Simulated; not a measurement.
# Pd10Ga4, a composed functional: a self-consistent calculation at fixed positions

Program: an electronic-structure code (development build), plane waves with its own PAW datasets. The cell is a slab in vacuum. It was generated, and needn't be a real material.

## Input

Lengths are in Å, energies in eV and positions fractional. Keys for the starting density, mixing and convergence are left out.

```yaml
crystal:
  lattice:
    - [7.547653, 0.0, 0.0]
    - [-1.270152, -8.013424, 0.0]
    - [0.0, 0.0, 16.482691]
  atoms:
    - { symbol: Pd, position: [0.568407, 0.421964, 0.156508] }
    - { symbol: Pd, position: [0.570922, 0.756813, 0.038558] }
    - { symbol: Pd, position: [0.713351, 0.906745, 0.171124] }
    - { symbol: Pd, position: [0.470521, 0.083729, 0.062824] }
    - { symbol: Pd, position: [0.188621, 0.527594, 0.017486] }
    - { symbol: Pd, position: [0.909138, 0.659755, 0.153977] }
    - { symbol: Pd, position: [0.844544, 0.264887, 0.083532] }
    - { symbol: Pd, position: [0.322049, 0.750052, 0.19023] }
    - { symbol: Ga, position: [0.220628, 0.805641, 0.050489] }
    - { symbol: Ga, position: [0.813545, 0.579957, 0.025182] }
    - { symbol: Ga, position: [0.82372, 0.971818, 0.054876] }
    - { symbol: Ga, position: [0.267819, 0.297163, 0.086092] }
    - { symbol: Pd, position: [0.209425, 0.372139, 0.204705] }
    - { symbol: Pd, position: [0.098132, 0.013916, 0.123193] }
kpoints:
  mp_grid: { grid: [3, 3, 1], shift: [0.5, 0.5, 0.0] }
magnetization:
  spin_polarized: false
scf:
  occupations: { method: fermi_dirac }
  lower_state_search: "off"
hamiltonian:
  pseudopotentials: { kind: paw }
  xc: { exchange: pbe, correlation: pbe }
basis:
  ecutwfc: 420
```

## Result

- Free energy: -84853.7041 eV per cell, -6060.9789 eV per atom (its zero depends on the PAW datasets)
- Energy extrapolated to zero smearing: -84853.5591 eV per cell
- Valence electrons: 232
- k-points at the start of the run: 5
- Spin: not polarised

Electrons near each atom are the smooth valence density's integral over a sphere (radii in Å: Pd 1.40, Ga 1.40). The spheres may overlap, only waves up to 11 Å⁻¹ are summed, and the values aren't ionic charges.

| Atom | Electrons |
|---|---|
| Pd 1 | 17.02 |
| Pd 2 | 17.23 |
| Pd 3 | 17.33 |
| Pd 4 | 17.10 |
| Pd 5 | 17.22 |
| Pd 6 | 17.15 |
| Pd 7 | 17.08 |
| Pd 8 | 17.00 |
| Ga 9 | 12.23 |
| Ga 10 | 11.97 |
| Ga 11 | 12.67 |
| Ga 12 | 12.60 |
| Pd 13 | 17.25 |
| Pd 14 | 17.31 |

Long-wave Fourier components of the smooth valence density, as the integral over the cell of the density times exp(-iG·r), in electrons:

| h k l | d, Å | Re | Im |
|---|---|---|---|
| 0 0 1 | 16.483 | 167 | -130 |
| 0 0 2 | 8.241 | 40.4 | -151 |
| 0 1 0 | 8.013 | -5.71 | 21.1 |
| 1 0 0 | 7.455 | 0.59 | -7.99 |
| 0 1 1 | 7.207 | 8.08 | 17.1 |
| 0 1 -1 | 7.207 | -8.11 | 13.2 |
| 1 0 1 | 6.792 | -6.13 | -0.27 |
| 1 0 -1 | 6.792 | 8.38 | 0.40 |
| 1 -1 0 | 5.942 | 4.22 | 18.2 |
| 0 1 2 | 5.745 | 10.5 | -3.90 |
| 0 1 -2 | 5.745 | 1.29 | 13.6 |
| 1 -1 1 | 5.590 | 5.92 | -1.42 |
| 1 -1 -1 | 5.590 | -11.2 | 21.1 |
| 1 0 2 | 5.529 | 2.79 | 6.20 |

This state isn't known to be the ground state.
